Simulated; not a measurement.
# NaBiCs2Cl6, PBE: a self-consistent calculation at fixed positions

Program: an electronic-structure code (development build), plane waves with its own PAW datasets. The cell is strained, with displaced atoms. It was generated, and needn't be a real material.

## Input

Lengths are in Å, energies in eV and positions fractional. Keys for the starting density, mixing and convergence are left out.

```yaml
crystal:
  lattice:
    - [-0.016479, 5.189215, 5.432602]
    - [5.361174, -0.048121, 5.464243]
    - [5.312228, 5.171911, 0.000825]
  atoms:
    - { symbol: Na, position: [0.992376, 0.025824, 0.974919] }
    - { symbol: Bi, position: [0.520841, 0.488356, 0.482544] }
    - { symbol: Cs, position: [0.210456, 0.214919, 0.269246] }
    - { symbol: Cs, position: [0.812383, 0.749838, 0.726607] }
    - { symbol: Cl, position: [0.748257, 0.241456, 0.238485] }
    - { symbol: Cl, position: [0.252483, 0.759521, 0.260784] }
    - { symbol: Cl, position: [0.282942, 0.730062, 0.764079] }
    - { symbol: Cl, position: [0.798345, 0.18974, 0.774723] }
    - { symbol: Cl, position: [0.253201, 0.251311, 0.751923] }
    - { symbol: Cl, position: [0.732876, 0.726387, 0.241891] }
kpoints:
  mp_grid: { grid: [3, 3, 3], shift: [0.5, 0.0, 0.0] }
magnetization:
  spin_polarized: false
scf:
  occupations: { method: fermi_dirac }
  lower_state_search: "off"
hamiltonian:
  pseudopotentials: { kind: paw }
  xc: pbe
basis:
  ecutwfc: 420
```

## Result

- Free energy: -31716.1146 eV per cell, -3171.6115 eV per atom (its zero depends on the PAW datasets)
- Energy extrapolated to zero smearing: -31716.1146 eV per cell
- Valence electrons: 84
- k-points at the start of the run: 14
- Spin: not polarised

Electrons near each atom are the smooth valence density's integral over a sphere (radii in Å: Na 1.40, Bi 1.40, Cs 1.40, Cl 1.28). The spheres may overlap, only waves up to 11 Å⁻¹ are summed, and the values aren't ionic charges.

| Atom | Electrons |
|---|---|
| Na 1 | 8.74 |
| Bi 2 | 12.65 |
| Cs 3 | 6.69 |
| Cs 4 | 6.69 |
| Cl 5 | 6.24 |
| Cl 6 | 6.24 |
| Cl 7 | 6.21 |
| Cl 8 | 6.31 |
| Cl 9 | 6.23 |
| Cl 10 | 6.27 |

Long-wave Fourier components of the smooth valence density, as the integral over the cell of the density times exp(-iG·r), in electrons:

| h k l | d, Å | Re | Im |
|---|---|---|---|
| 0 1 0 | 6.204 | -1.63 | -1.83 |
| 1 0 0 | 6.156 | -0.33 | 1.45 |
| 1 1 1 | 6.128 | -8.65 | -0.70 |
| 0 0 1 | 6.128 | -4.12 | 0.07 |
| 1 1 0 | 5.448 | 20.1 | -3.42 |
| 0 1 1 | 5.345 | 18.4 | 1.21 |
| 1 0 1 | 5.204 | 19.0 | 4.59 |
| 1 2 1 | 3.827 | 15.7 | -0.40 |
| 1 0 -1 | 3.804 | 15.0 | -3.59 |
| 0 1 -1 | 3.774 | 16.0 | -3.82 |
| 2 1 1 | 3.752 | 14.9 | -0.35 |
| 1 -1 0 | 3.752 | 16.7 | 2.25 |
| 1 1 2 | 3.706 | 15.7 | 7.11 |
| 1 2 0 | 3.280 | -1.17 | -1.90 |

This state isn't known to be the ground state.
